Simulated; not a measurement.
# S4Bi4Mn2, a composed functional: a self-consistent calculation at fixed positions

Program: an electronic-structure code (development build), plane waves with its own PAW datasets. The cell is a known structure type with other elements put in, at an estimated volume. It was generated, and needn't be a real material.

## Input

Lengths are in Å, energies in eV and positions fractional. Keys for the starting density, mixing and convergence are left out.

```yaml
crystal:
  lattice:
    - [0.0, 0.0, 5.938921]
    - [6.716311, 0.0, 0.0]
    - [3.358155, 6.198365, -2.96946]
  atoms:
    - { symbol: S, position: [0.8996, 0.2877, 0.7992] }
    - { symbol: S, position: [0.1004, 0.7123, 0.2008] }
    - { symbol: S, position: [0.6004, 0.0869, 0.2008] }
    - { symbol: S, position: [0.3996, 0.9131, 0.7992] }
    - { symbol: Bi, position: [0.14885, 0.19605, 0.2977] }
    - { symbol: Bi, position: [0.85115, 0.80395, 0.7023] }
    - { symbol: Bi, position: [0.35115, 0.49375, 0.7023] }
    - { symbol: Bi, position: [0.64885, 0.50625, 0.2977] }
    - { symbol: Mn, position: [0.25, 0.0, 0.0] }
    - { symbol: Mn, position: [0.75, 0.0, 0.0] }
kpoints:
  mp_grid: { grid: [2, 2, 2], shift: [0, 0, 0] }
magnetization:
  spin_polarized: false
scf:
  occupations: { method: fermi_dirac }
hamiltonian:
  pseudopotentials: { kind: paw }
  xc: { preset: r2scan0, exx: 0.069 }
basis:
  ecutwfc: 500
```

## Result

The hybrid ran on the mesh above. Its free energy and density were then corrected to a 4×3×3 mesh, by adding the change that an r2SCAN run showed between the two meshes.

- Free energy: -61067.7474 eV per cell, -6106.7747 eV per atom (its zero depends on the PAW datasets)
- Valence electrons: 114
- k-points at the start of the run: 5
- Spin: not polarised

Electrons near each atom are the smooth valence density's integral over a sphere (radii in Å: S 1.32, Bi 1.40, Mn 1.40). The spheres may overlap, only waves up to 11 Å⁻¹ are summed, and the values aren't ionic charges.

| Atom | Electrons |
|---|---|
| S 1 | 5.32 |
| S 2 | 5.32 |
| S 3 | 5.32 |
| S 4 | 5.32 |
| Bi 5 | 12.61 |
| Bi 6 | 12.61 |
| Bi 7 | 12.61 |
| Bi 8 | 12.61 |
| Mn 9 | 14.70 |
| Mn 10 | 14.70 |

Long-wave Fourier components of the smooth valence density, as its integral over the cell times exp(-iG·r), in electrons:

| h k l | d, Å | Re | Im |
|---|---|---|---|
| 0 0 1 | 6.198 | 18.3 | 0.00 |
| 0 1 0 | 5.905 | 16.5 | 0.00 |
| 0 1 1 | 5.905 | 16.5 | 0.00 |
| 1 -1 0 | 3.614 | 17.5 | 0.00 |
| 1 1 1 | 3.614 | -17.5 | 0.00 |
| 1 1 -1 | 3.614 | 17.5 | 0.00 |
| 1 -1 -2 | 3.614 | -17.5 | 0.00 |
| 0 1 -1 | 3.519 | 40.4 | 0.00 |
| 0 1 2 | 3.519 | 40.4 | 0.00 |
| 0 2 1 | 3.358 | 0.63 | 0.00 |
| 0 0 2 | 3.099 | -14.7 | 0.00 |
| 2 0 -1 | 2.970 | 20.2 | 0.00 |
| 0 2 0 | 2.953 | 21.7 | 0.00 |
| 0 2 2 | 2.953 | 21.7 | 0.00 |

This state isn't known to be the ground state.
